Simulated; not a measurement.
# ScH2, r2SCAN: a self-consistent calculation at fixed positions

Program: an electronic-structure code (development build), plane waves with its own PAW datasets. The cell is strained, with displaced atoms. It was generated, and needn't be a real material.

## Input

Lengths are in Å, energies in eV and positions fractional. Keys for the starting density, mixing and convergence are left out.

```yaml
crystal:
  lattice:
    - [-0.009726, 2.463141, 2.451392]
    - [2.282071, 0.016191, 2.425475]
    - [2.383074, 2.538228, -0.084813]
  atoms:
    - { symbol: Sc, position: [0.963622, 0.993244, 0.026512] }
    - { symbol: H, position: [0.226559, 0.269714, 0.232494] }
    - { symbol: H, position: [0.774316, 0.749399, 0.741697] }
kpoints:
  mp_grid: { grid: [6, 6, 6], shift: [0.0, 0.0, 0.0] }
magnetization:
  spin_polarized: false
scf:
  occupations: { method: tetrahedron }
  lower_state_search: "off"
hamiltonian:
  pseudopotentials: { kind: paw }
  xc: r2scan
basis:
  ecutwfc: 500
```

## Result

- Free energy: -2174.5764 eV per cell, -724.8588 eV per atom (its zero depends on the PAW datasets)
- Valence electrons: 13
- k-points at the start of the run: 112
- Spin: not polarised

Electrons near each atom are the smooth valence density's integral over a sphere (radii in Å: Sc 1.40, H 0.66). The spheres may overlap, only waves up to 11 Å⁻¹ are summed, and the values aren't ionic charges.

| Atom | Electrons |
|---|---|
| Sc 1 | 9.56 |
| H 2 | 0.71 |
| H 3 | 0.71 |

Long-wave Fourier components of the smooth valence density, as its integral over the cell times exp(-iG·r), in electrons:

| h k l | d, Å | Re | Im |
|---|---|---|---|
| 0 0 1 | 2.912 | 6.08 | -1.01 |
| 1 0 0 | 2.796 | 5.94 | 1.33 |
| 1 1 1 | 2.780 | 5.64 | 0.61 |
| 0 1 0 | 2.751 | 5.68 | 0.25 |
| 1 0 1 | 2.491 | 4.03 | 0.23 |
| 1 1 0 | 2.478 | 3.82 | 1.52 |
| 0 1 1 | 2.334 | 3.72 | -0.65 |
| 0 1 -1 | 1.777 | 4.14 | 0.59 |
| 1 0 -1 | 1.739 | 3.82 | 1.20 |
| 2 1 1 | 1.738 | 3.84 | 1.08 |
| 1 1 2 | 1.736 | 4.04 | -0.13 |
| 1 -1 0 | 1.673 | 3.70 | 0.61 |
| 1 2 1 | 1.662 | 3.68 | 0.40 |
| 1 0 2 | 1.524 | 2.36 | -0.27 |

This state isn't known to be the ground state.
